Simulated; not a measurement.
# MnLi2O2, a composed functional: a self-consistent calculation at fixed positions

Program: an electronic-structure code (development build), plane waves with its own PAW datasets. The cell is a known structure type with other elements put in, at an estimated volume. It was generated, and needn't be a real material.

## Input

Lengths are in Å, energies in eV and positions fractional. Keys for the starting density, mixing and convergence are left out.

```yaml
crystal:
  lattice:
    - [0.0, 2.922014, 0.0]
    - [3.673389, 0.0, 0.0]
    - [1.836694, 1.461007, -4.5937]
  atoms:
    - { symbol: Mn, position: [0.0, 0.0, 0.0], spin: 4.5 }
    - { symbol: Li, position: [0.265, 0.265, 0.47], spin: 0.0 }
    - { symbol: Li, position: [0.735, 0.735, 0.53], spin: 0.0 }
    - { symbol: O, position: [0.643, 0.143, 0.714], spin: 0.0 }
    - { symbol: O, position: [0.357, 0.857, 0.286], spin: 0.0 }
kpoints:
  mp_grid: { grid: [6, 5, 4], shift: [0, 0, 0] }
magnetization:
  spin_polarized: true
scf:
  occupations: { method: fermi_dirac }
hamiltonian:
  pseudopotentials: { kind: paw }
  xc:
    exchange: pbe
    correlation: pbe
    exx: { coeff: 0.311, omega: 0.213 }
basis:
  ecutwfc: 420
```

## Result

- Free energy: -5445.5691 eV per cell, -1089.1138 eV per atom (its zero depends on the PAW datasets)
- Energy extrapolated to zero smearing: -5445.5665 eV per cell
- Valence electrons: 33
- k-points at the start of the run: 62
- Spin: collinear
- Total spin moment of the cell: about 5.0 μB

Electrons near each atom are the smooth valence density's integral over a sphere (radii in Å: Mn 1.40, Li 1.40, O 0.95). The spheres may overlap, only waves up to 11 Å⁻¹ are summed, and the values aren't ionic charges. The spin moments are the program's own, from other spheres that don't overlap.

| Atom | Electrons | Spin moment, μB |
|---|---|---|
| Mn 1 | 14.86 | 3.92 |
| Li 2 | 4.23 | 0.00 |
| Li 3 | 4.23 | 0.00 |
| O 4 | 5.84 | 0.11 |
| O 5 | 5.84 | 0.11 |

Long-wave Fourier components of the smooth valence density, as its integral over the cell times exp(-iG·r), in electrons:

| h k l | d, Å | Re | Im |
|---|---|---|---|
| 0 0 1 | 4.594 | 5.33 | 0.00 |
| 0 1 0 | 3.411 | 17.0 | 0.00 |
| 0 1 1 | 3.411 | 17.0 | 0.00 |
| 1 0 0 | 2.785 | 4.03 | 0.00 |
| 1 0 1 | 2.785 | 4.03 | 0.00 |
| 0 1 2 | 2.352 | 2.93 | 0.00 |
| 0 1 -1 | 2.352 | 2.93 | 0.00 |
| 0 0 2 | 2.297 | 5.12 | 0.00 |
| 1 1 1 | 2.287 | 4.66 | 0.00 |
| 1 -1 0 | 2.287 | 4.66 | 0.00 |
| 1 0 2 | 2.114 | 14.8 | 0.00 |
| 1 0 -1 | 2.114 | 14.8 | 0.00 |
| 1 1 0 | 2.047 | 6.23 | 0.00 |
| 1 -1 1 | 2.047 | 6.23 | 0.00 |

This state isn't known to be the ground state.
